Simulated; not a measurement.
# Tl3Se3Sb, r2SCAN: a self-consistent calculation at fixed positions

Program: an electronic-structure code (development build), plane waves with its own PAW datasets. The cell is a known structure type with other elements put in, at an estimated volume. It was generated, and needn't be a real material.

## Input

Lengths are in Å, energies in eV and positions fractional. Keys for the starting density, mixing and convergence are left out.

```yaml
crystal:
  lattice:
    - [4.939338, 2.851725, 2.366749]
    - [-4.939338, 2.851725, 2.366749]
    - [0.0, -5.703459, 2.366749]
  atoms:
    - { symbol: Tl, position: [0.2052, 0.2052, 0.5896] }
    - { symbol: Tl, position: [0.5896, 0.2052, 0.2052] }
    - { symbol: Tl, position: [0.2052, 0.5896, 0.2052] }
    - { symbol: Se, position: [0.6532, 0.6532, 0.0376] }
    - { symbol: Se, position: [0.0376, 0.6532, 0.6532] }
    - { symbol: Se, position: [0.6532, 0.0376, 0.6532] }
    - { symbol: Sb, position: [0.745, 0.745, 0.745] }
kpoints:
  mp_grid: { grid: [4, 4, 4], shift: [0.5, 0.5, 0.5] }
magnetization:
  spin_polarized: false
scf:
  occupations: { method: fermi_dirac }
  lower_state_search: "off"
hamiltonian:
  pseudopotentials: { kind: paw }
  xc: r2scan
basis:
  ecutwfc: 500
```

## Result

- Free energy: -57308.1587 eV per cell, -8186.8798 eV per atom (its zero depends on the PAW datasets)
- Energy extrapolated to zero smearing: -57308.1443 eV per cell
- Valence electrons: 102
- k-points at the start of the run: 10
- Spin: not polarised

Electrons near each atom are the smooth valence density's integral over a sphere (radii in Å: Tl 1.40, Se 1.40, Sb 1.40). The spheres may overlap, only waves up to 11 Å⁻¹ are summed, and the values aren't ionic charges.

| Atom | Electrons |
|---|---|
| Tl 1 | 11.18 |
| Tl 2 | 11.18 |
| Tl 3 | 11.18 |
| Se 4 | 15.29 |
| Se 5 | 15.29 |
| Se 6 | 15.29 |
| Sb 7 | 13.79 |

Long-wave Fourier components of the smooth valence density, as the integral over the cell of the density times exp(-iG·r), in electrons:

| h k l | d, Å | Re | Im |
|---|---|---|---|
| 0 0 1 | 5.464 | -5.85 | 17.7 |
| 0 1 0 | 5.464 | -5.85 | 17.7 |
| 1 0 0 | 5.464 | -5.85 | 17.7 |
| 0 1 -1 | 4.939 | 0.13 | 0.00 |
| 1 0 -1 | 4.939 | 0.13 | 0.00 |
| 1 -1 0 | 4.939 | 0.13 | 0.00 |
| 1 1 -1 | 3.664 | 11.4 | 8.62 |
| 1 -1 1 | 3.664 | 11.4 | 8.62 |
| 1 -1 -1 | 3.664 | 11.4 | -8.62 |
| 1 1 0 | 3.279 | -24.0 | 20.5 |
| 0 1 1 | 3.279 | -24.0 | 20.5 |
| 1 0 1 | 3.279 | -24.0 | 20.5 |
| 0 1 -2 | 2.943 | -5.84 | -2.34 |
| 0 2 -1 | 2.943 | -5.84 | 2.34 |

This state isn't known to be the ground state.
